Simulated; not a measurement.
# SeTb, HSE06: a self-consistent calculation at fixed positions

Program: an electronic-structure code (development build), plane waves with its own PAW datasets. The cell is a known structure type with other elements put in, at an estimated volume. It was generated, and needn't be a real material.

## Input

Lengths are in Å, energies in eV and positions fractional. Keys for the starting density, mixing and convergence are left out.

```yaml
crystal:
  lattice:
    - [0.0, 2.865074, 2.865074]
    - [2.865074, 0.0, 2.865074]
    - [2.865074, 2.865074, 0.0]
  atoms:
    - { symbol: Se, position: [0.0, 0.0, 0.0] }
    - { symbol: Tb, position: [0.5, 0.5, 0.5] }
kpoints:
  mp_grid: { grid: [3, 3, 3], shift: [0, 0, 0] }
magnetization:
  spin_polarized: false
scf:
  occupations: { method: fermi_dirac }
hamiltonian:
  pseudopotentials: { kind: paw }
  xc: hse06
basis:
  ecutwfc: 420
```

## Result

The hybrid ran on the mesh above. Its free energy and density were then corrected to a 5×5×5 mesh, by adding the change that a PBE run showed between the two meshes.

- Free energy: -15413.0210 eV per cell, -7706.5105 eV per atom (its zero depends on the PAW datasets)
- Valence electrons: 35
- Spin: not polarised

Electrons near each atom are the smooth valence density's integral over a sphere (radii in Å: Se 1.40, Tb 1.40). The spheres may overlap, only waves up to 11 Å⁻¹ are summed, and the values aren't ionic charges.

| Atom | Electrons |
|---|---|
| Se 1 | 15.29 |
| Tb 2 | 16.80 |

Long-wave Fourier components of the smooth valence density, as its integral over the cell times exp(-iG·r), in electrons:

| h k l | d, Å | Re | Im |
|---|---|---|---|
| 0 0 1 | 3.308 | -0.82 | 0.00 |
| 0 1 0 | 3.308 | -0.81 | 0.00 |
| 1 0 0 | 3.308 | -0.80 | 0.00 |
| 1 1 1 | 3.308 | -0.81 | 0.00 |
| 0 1 1 | 2.865 | 21.8 | 0.00 |
| 1 0 1 | 2.865 | 21.7 | 0.00 |
| 1 1 0 | 2.865 | 21.8 | 0.00 |
| 0 1 -1 | 2.026 | 15.7 | 0.00 |
| 1 0 -1 | 2.026 | 15.7 | 0.00 |
| 1 1 2 | 2.026 | 15.7 | 0.00 |
| 1 2 1 | 2.026 | 15.7 | 0.00 |
| 1 -1 0 | 2.026 | 15.7 | 0.00 |
| 2 1 1 | 2.026 | 15.7 | 0.00 |
| 1 1 -1 | 1.728 | 0.41 | 0.00 |

A later search on this cell and these settings reached a state 58 meV per atom lower, so the state above isn't the ground state.
